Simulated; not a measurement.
# Pb4Te4Pd6, LDA: a self-consistent calculation at fixed positions

Program: an electronic-structure code (development build), plane waves with its own PAW datasets. The cell is strained, with displaced atoms. It was generated, and needn't be a real material.

## Input

Lengths are in Å, energies in eV and positions fractional. Keys for the starting density, mixing and convergence are left out.

```yaml
crystal:
  lattice:
    - [8.401503, 0.094934, -0.177033]
    - [0.065557, 5.756154, -0.14274]
    - [-0.130058, -0.151856, 6.490526]
  atoms:
    - { symbol: Pb, position: [0.250231, 0.743723, 0.802045] }
    - { symbol: Pb, position: [0.751673, 0.250652, 0.200859] }
    - { symbol: Pb, position: [0.247309, 0.25721, 0.257326] }
    - { symbol: Pb, position: [0.750589, 0.751382, 0.745592] }
    - { symbol: Te, position: [0.953733, 0.254698, 0.671584] }
    - { symbol: Te, position: [0.544972, 0.25015, 0.668429] }
    - { symbol: Te, position: [0.455054, 0.75413, 0.326011] }
    - { symbol: Te, position: [0.040694, 0.754935, 0.335001] }
    - { symbol: Pd, position: [0.248064, 0.244086, 0.780851] }
    - { symbol: Pd, position: [0.752221, 0.759231, 0.213784] }
    - { symbol: Pd, position: [3.7e-05, 0.997086, 0.999294] }
    - { symbol: Pd, position: [0.503811, 0.50015, 0.003357] }
    - { symbol: Pd, position: [0.49862, 0.997862, 0.00455] }
    - { symbol: Pd, position: [0.999079, 0.495133, 0.003955] }
kpoints:
  mp_grid: { grid: [2, 3, 3], shift: [0.5, 0.0, 0.5] }
magnetization:
  spin_polarized: false
scf:
  occupations: { method: fermi_dirac, width: 0.0166 }
  lower_state_search: "off"
hamiltonian:
  pseudopotentials: { kind: paw }
  xc: lda
basis:
  ecutwfc: 420
```

## Result

- Free energy: -114790.4794 eV per cell, -8199.3200 eV per atom (its zero depends on the PAW datasets)
- Energy extrapolated to zero smearing: -114790.4793 eV per cell
- Valence electrons: 228
- k-points at the start of the run: 9
- Spin: not polarised

Electrons near each atom are the smooth valence density's integral over a sphere (radii in Å: Pb 1.40, Te 1.40, Pd 1.40). The spheres may overlap, only waves up to 11 Å⁻¹ are summed, and the values aren't ionic charges.

| Atom | Electrons |
|---|---|
| Pb 1 | 12.05 |
| Pb 2 | 12.06 |
| Pb 3 | 11.97 |
| Pb 4 | 11.98 |
| Te 5 | 14.23 |
| Te 6 | 14.17 |
| Te 7 | 14.21 |
| Te 8 | 14.23 |
| Pd 9 | 17.40 |
| Pd 10 | 17.44 |
| Pd 11 | 17.41 |
| Pd 12 | 17.49 |
| Pd 13 | 17.42 |
| Pd 14 | 17.49 |

Long-wave Fourier components of the smooth valence density, as its integral over the cell times exp(-iG·r), in electrons:

| h k l | d, Å | Re | Im |
|---|---|---|---|
| 1 0 0 | 8.395 | 0.89 | 0.85 |
| 0 0 1 | 6.481 | 51.4 | -1.03 |
| 0 1 0 | 5.750 | 0.96 | 0.01 |
| 1 0 -1 | 5.233 | -16.9 | 0.13 |
| 1 0 1 | 5.033 | 16.1 | 1.14 |
| 1 1 0 | 4.792 | -16.5 | -0.14 |
| 1 -1 0 | 4.698 | 15.9 | 0.88 |
| 0 1 -1 | 4.406 | -31.5 | 1.50 |
| 0 1 1 | 4.203 | 31.0 | 0.10 |
| 2 0 0 | 4.197 | 29.4 | 0.45 |
| 1 1 -1 | 3.974 | -6.20 | -1.78 |
| 1 -1 1 | 3.833 | 6.51 | 0.96 |
| 1 -1 -1 | 3.775 | 4.02 | 0.87 |
| 1 1 1 | 3.743 | -3.94 | -1.03 |

This state isn't known to be the ground state.
